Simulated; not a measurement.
# GdK3, PBE with spin-orbit coupling: a self-consistent calculation at fixed positions

Program: an electronic-structure code (development build), plane waves with its own PAW datasets. The cell is a known structure type with other elements put in, then strained and with its atoms displaced. It was generated, and needn't be a real material.

## Input

Lengths are in Å, energies in eV and positions fractional. Keys for the starting density, mixing and convergence are left out.

```yaml
crystal:
  lattice:
    - [5.118659, -0.02648, -0.056318]
    - [-0.02648, 5.142675, 0.048064]
    - [-0.056318, 0.048064, 5.167492]
  atoms:
    - { symbol: Gd, position: [0.02062, 0.978745, 0.007034], spin: 7, spin_axis: [-0.0109, 0.0093, 0.9999] }
    - { symbol: K, position: [0.012269, 0.516716, 0.500495] }
    - { symbol: K, position: [0.503479, 0.01127, 0.509906] }
    - { symbol: K, position: [0.511572, 0.504206, 0.991097] }
kpoints:
  mp_grid: { grid: [4, 4, 4], shift: [0.0, 0.5, 0.0] }
magnetization:
  noncollinear: true
  spin_orbit: true
scf:
  occupations: { method: fermi_dirac }
hamiltonian:
  pseudopotentials: { kind: paw_fr }
  xc: pbe
basis:
  ecutwfc: 420
```

## Result

- Free energy: -13952.0668 eV per cell, -3488.0167 eV per atom (its zero depends on the PAW datasets)
- Energy extrapolated to zero smearing: -13951.9556 eV per cell
- Valence electrons: 45
- k-points at the start of the run: 64
- Spin: spinor wavefunctions
- Total spin moment of the cell: about (-2.0, 6.9, 3.2) μB

Electrons near each atom are the smooth valence density's integral over a sphere (radii in Å: Gd 1.40, K 1.40). The spheres may overlap, only waves up to 11 Å⁻¹ are summed, and the values aren't ionic charges. The spin moments are the program's own, under a smooth weight round each atom that overlaps its neighbours', so an atom can show some of a neighbour's spin and they needn't add up to the total.

| Atom | Electrons | Spin moment (x, y, z), μB |
|---|---|---|
| Gd 1 | 15.75 | -1.66, 5.87, 2.71 |
| K 2 | 7.93 | -0.01, 0.02, 0.01 |
| K 3 | 7.93 | -0.01, 0.02, 0.01 |
| K 4 | 7.93 | -0.01, 0.02, 0.01 |

Long-wave Fourier components of the smooth valence density, as its integral over the cell times exp(-iG·r), in electrons:

| h k l | d, Å | Re | Im |
|---|---|---|---|
| 0 0 1 | 5.166 | 7.46 | 0.20 |
| 0 1 0 | 5.142 | 7.34 | 2.33 |
| 1 0 0 | 5.117 | 7.32 | -1.73 |
| 0 1 1 | 3.678 | 6.13 | 1.05 |
| 1 0 -1 | 3.676 | 6.17 | 0.37 |
| 1 -1 0 | 3.646 | 5.70 | -3.81 |
| 0 1 -1 | 3.611 | 5.86 | 2.05 |
| 1 1 0 | 3.609 | 6.16 | 1.05 |
| 1 0 1 | 3.597 | 5.88 | -1.97 |
| 1 -1 -1 | 3.019 | 25.1 | -2.08 |
| 1 1 -1 | 2.962 | 24.9 | -1.29 |
| 1 1 1 | 2.955 | 24.8 | -2.29 |
| 1 -1 1 | 2.939 | 24.4 | -2.99 |
| 0 0 2 | 2.583 | 22.1 | -0.89 |

This state isn't known to be the ground state.
